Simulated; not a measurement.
# TmSi2Ir2, r2SCAN: a self-consistent calculation at fixed positions

Program: an electronic-structure code (development build), plane waves with its own PAW datasets. The cell is a known structure type with other elements put in, at an estimated volume. It was generated, and needn't be a real material.

## Input

Lengths are in Å, energies in eV and positions fractional. Keys for the starting density, mixing and convergence are left out.

```yaml
crystal:
  lattice:
    - [0.0, 3.958965, 0.0]
    - [3.958965, 0.0, 0.0]
    - [1.979482, 1.979482, -4.911293]
  atoms:
    - { symbol: Tm, position: [0.0, 0.0, 0.0] }
    - { symbol: Si, position: [0.3739, 0.3739, 0.2522] }
    - { symbol: Si, position: [0.6261, 0.6261, 0.7478] }
    - { symbol: Ir, position: [0.75, 0.25, 0.5] }
    - { symbol: Ir, position: [0.25, 0.75, 0.5] }
kpoints:
  mp_grid: { grid: [5, 5, 4], shift: [0.0, 0.0, 0.0] }
magnetization:
  spin_polarized: false
scf:
  occupations: { method: fermi_dirac, width: 0.026 }
  lower_state_search: standard
hamiltonian:
  pseudopotentials: { kind: paw }
  xc: r2scan
basis:
  ecutwfc: 500
```

## Result

- Free energy: -38102.7687 eV per cell, -7620.5537 eV per atom (its zero depends on the PAW datasets)
- Energy extrapolated to zero smearing: -38102.7531 eV per cell
- Valence electrons: 65
- k-points at the start of the run: 33
- Spin: not polarised

Electrons near each atom are the smooth valence density's integral over a sphere (radii in Å: Tm 1.40, Si 1.40, Ir 1.40). The spheres may overlap, only waves up to 11 Å⁻¹ are summed, and the values aren't ionic charges.

| Atom | Electrons |
|---|---|
| Tm 1 | 20.92 |
| Si 2 | 4.39 |
| Si 3 | 4.39 |
| Ir 4 | 16.56 |
| Ir 5 | 16.56 |

Long-wave Fourier components of the smooth valence density, as its integral over the cell times exp(-iG·r), in electrons:

| h k l | d, Å | Re | Im |
|---|---|---|---|
| 0 0 1 | 4.911 | -8.19 | 0.00 |
| 0 1 0 | 3.672 | 15.1 | 0.00 |
| 0 1 1 | 3.672 | 15.1 | 0.00 |
| 1 0 0 | 3.672 | 15.1 | 0.00 |
| 1 0 1 | 3.672 | 15.1 | 0.00 |
| 1 1 1 | 2.799 | -1.76 | 0.00 |
| 1 -1 0 | 2.799 | -1.76 | 0.00 |
| 0 1 2 | 2.523 | 15.0 | 0.00 |
| 1 0 2 | 2.523 | 15.0 | 0.00 |
| 0 1 -1 | 2.523 | 15.0 | 0.00 |
| 1 0 -1 | 2.523 | 15.0 | 0.00 |
| 0 0 2 | 2.456 | 28.4 | 0.00 |
| 1 1 0 | 2.432 | 29.3 | 0.00 |
| 1 -1 1 | 2.432 | 29.3 | 0.00 |

This state isn't known to be the ground state.
